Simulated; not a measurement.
# Li4C2O6, r2SCAN: a self-consistent calculation at fixed positions

Program: an electronic-structure code (development build), plane waves with its own PAW datasets. The cell is a slab in vacuum. It was generated, and needn't be a real material.

## Input

Lengths are in Å, energies in eV and positions fractional. Keys for the starting density, mixing and convergence are left out.

```yaml
crystal:
  lattice:
    - [6.236986, 0.0, 0.0]
    - [-0.2477, 4.833399, 0.0]
    - [0.0, 0.0, 13.093579]
  atoms:
    - { symbol: Li, position: [0.933461, 0.901583, 0.086044] }
    - { symbol: Li, position: [0.694274, 0.406536, 0.024793] }
    - { symbol: Li, position: [0.381399, 0.586948, 0.194312] }
    - { symbol: Li, position: [0.607658, 0.093149, 0.258895] }
    - { symbol: C, position: [0.34497, 0.075175, 0.089102] }
    - { symbol: C, position: [0.954865, 0.389754, 0.196587] }
    - { symbol: O, position: [0.427658, 0.947368, 0.163082] }
    - { symbol: O, position: [0.884195, 0.522836, 0.124127] }
    - { symbol: O, position: [0.398187, 0.326865, 0.076393] }
    - { symbol: O, position: [0.223346, 0.9736, 0.027326] }
    - { symbol: O, position: [0.904629, 0.146453, 0.206364] }
    - { symbol: O, position: [0.088755, 0.519467, 0.254908] }
kpoints:
  mp_grid: { grid: [3, 4, 1], shift: [0.0, 0.0, 0.0] }
magnetization:
  spin_polarized: false
scf:
  occupations: { method: fermi_dirac }
  lower_state_search: "off"
hamiltonian:
  pseudopotentials: { kind: paw }
  xc: r2scan
basis:
  ecutwfc: 500
```

## Result

- Free energy: -4738.6002 eV per cell, -394.8834 eV per atom (its zero depends on the PAW datasets)
- Energy extrapolated to zero smearing: -4738.6002 eV per cell
- Valence electrons: 56
- k-points at the start of the run: 7
- Spin: not polarised

Electrons near each atom are the smooth valence density's integral over a sphere (radii in Å: Li 1.40, C 1.06, O 0.95). The spheres may overlap, only waves up to 11 Å⁻¹ are summed, and the values aren't ionic charges.

| Atom | Electrons |
|---|---|
| Li 1 | 3.25 |
| Li 2 | 3.11 |
| Li 3 | 3.47 |
| Li 4 | 3.17 |
| C 5 | 6.54 |
| C 6 | 6.56 |
| O 7 | 6.07 |
| O 8 | 6.11 |
| O 9 | 6.06 |
| O 10 | 6.12 |
| O 11 | 6.13 |
| O 12 | 5.99 |

Long-wave Fourier components of the smooth valence density, as its integral over the cell times exp(-iG·r), in electrons:

| h k l | d, Å | Re | Im |
|---|---|---|---|
| 0 0 1 | 13.094 | 30.5 | -37.9 |
| 0 0 2 | 6.547 | -6.62 | -29.9 |
| 1 0 0 | 6.229 | 4.47 | -6.82 |
| 1 0 1 | 5.625 | -3.42 | -11.6 |
| 1 0 -1 | 5.625 | -0.02 | -0.26 |
| 0 1 0 | 4.833 | 0.70 | -8.16 |
| 0 1 1 | 4.534 | -2.16 | -2.49 |
| 0 1 -1 | 4.534 | 8.72 | -6.29 |
| 1 0 2 | 4.513 | -9.64 | -4.29 |
| 1 0 -2 | 4.513 | -5.41 | -6.01 |
| 0 0 3 | 4.364 | -9.70 | -4.51 |
| 1 -1 0 | 3.917 | -10.9 | -6.43 |
| 0 1 2 | 3.889 | 0.74 | -0.52 |
| 0 1 -2 | 3.889 | 8.48 | 2.06 |

This state isn't known to be the ground state.
